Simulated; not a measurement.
# Tm2Cd4, PBE +U: a self-consistent calculation at fixed positions

Program: an electronic-structure code (development build), plane waves with its own PAW datasets. The cell is a known structure type with other elements put in, at an estimated volume. It was generated, and needn't be a real material.

## Input

Lengths are in Å, energies in eV and positions fractional. Keys for the starting density, mixing and convergence are left out.

```yaml
crystal:
  lattice:
    - [2.45673648, 4.25518795, 0.0]
    - [-2.45673648, 4.25518795, 0.0]
    - [0.0, 0.0, 6.91191856]
  atoms:
    - { symbol: Tm, position: [0.0, 0.0, 0.0] }
    - { symbol: Tm, position: [0.0, 0.0, 0.5] }
    - { symbol: Cd, position: [0.3333, 0.3334, 0.25] }
    - { symbol: Cd, position: [0.3333, 0.3334, 0.75] }
    - { symbol: Cd, position: [0.6666, 0.6667, 0.25] }
    - { symbol: Cd, position: [0.6666, 0.6667, 0.75] }
kpoints:
  mp_grid: { grid: [4, 4, 3], shift: [0.0, 0.0, 0.5] }
magnetization:
  spin_polarized: true
scf:
  occupations: { method: fermi_dirac }
hamiltonian:
  pseudopotentials: { kind: paw }
  xc: pbe
  hubbard:
    projectors: all-electron-ortho-atomic
    sites: [{ species: Tm, l: f, u_eff: 4.44 }]
basis:
  ecutwfc: 420
```

## Result

- Free energy: -58841.8410 eV per cell, -9806.9735 eV per atom (its zero depends on the PAW datasets)
- Energy extrapolated to zero smearing: -58841.7655 eV per cell
- Valence electrons: 126
- k-points at the start of the run: 14
- Spin: collinear
- Total spin moment of the cell: about 2.2 μB

Electrons near each atom are the smooth valence density's integral over a sphere (radii in Å: Tm 1.40, Cd 1.40). The spheres may overlap, only waves up to 11 Å⁻¹ are summed, and the values aren't ionic charges. The spin moments are the program's own, from other spheres that don't overlap.

| Atom | Electrons | Spin moment, μB |
|---|---|---|
| Tm 1 | 20.92 | 1.06 |
| Tm 2 | 20.92 | 1.06 |
| Cd 3 | 18.83 | 0.00 |
| Cd 4 | 18.83 | 0.00 |
| Cd 5 | 18.83 | 0.00 |
| Cd 6 | 18.83 | 0.00 |

Long-wave Fourier components of the smooth valence density, as its integral over the cell times exp(-iG·r), in electrons:

| h k l | d, Å | Re | Im |
|---|---|---|---|
| 0 1 0 | 4.255 | 4.77 | 0.01 |
| 1 0 0 | 4.255 | 4.77 | -0.01 |
| 1 1 0 | 4.255 | 4.79 | 0.00 |
| 0 0 2 | 3.456 | -24.7 | 0.00 |
| 0 1 2 | 2.683 | 54.4 | -0.01 |
| 0 1 -2 | 2.683 | 54.4 | -0.01 |
| 1 0 2 | 2.683 | 54.4 | 0.01 |
| 1 0 -2 | 2.683 | 54.4 | 0.01 |
| 1 1 2 | 2.683 | 54.4 | 0.00 |
| 1 1 -2 | 2.683 | 54.4 | 0.00 |
| 1 -1 0 | 2.457 | 73.6 | 0.03 |
| 1 2 0 | 2.457 | 73.6 | -0.01 |
| 2 1 0 | 2.457 | 73.6 | 0.01 |
| 0 2 0 | 2.128 | 5.21 | 0.01 |

This state isn't known to be the ground state. An open f shell has many self-consistent states, and a run often ends in a higher one.
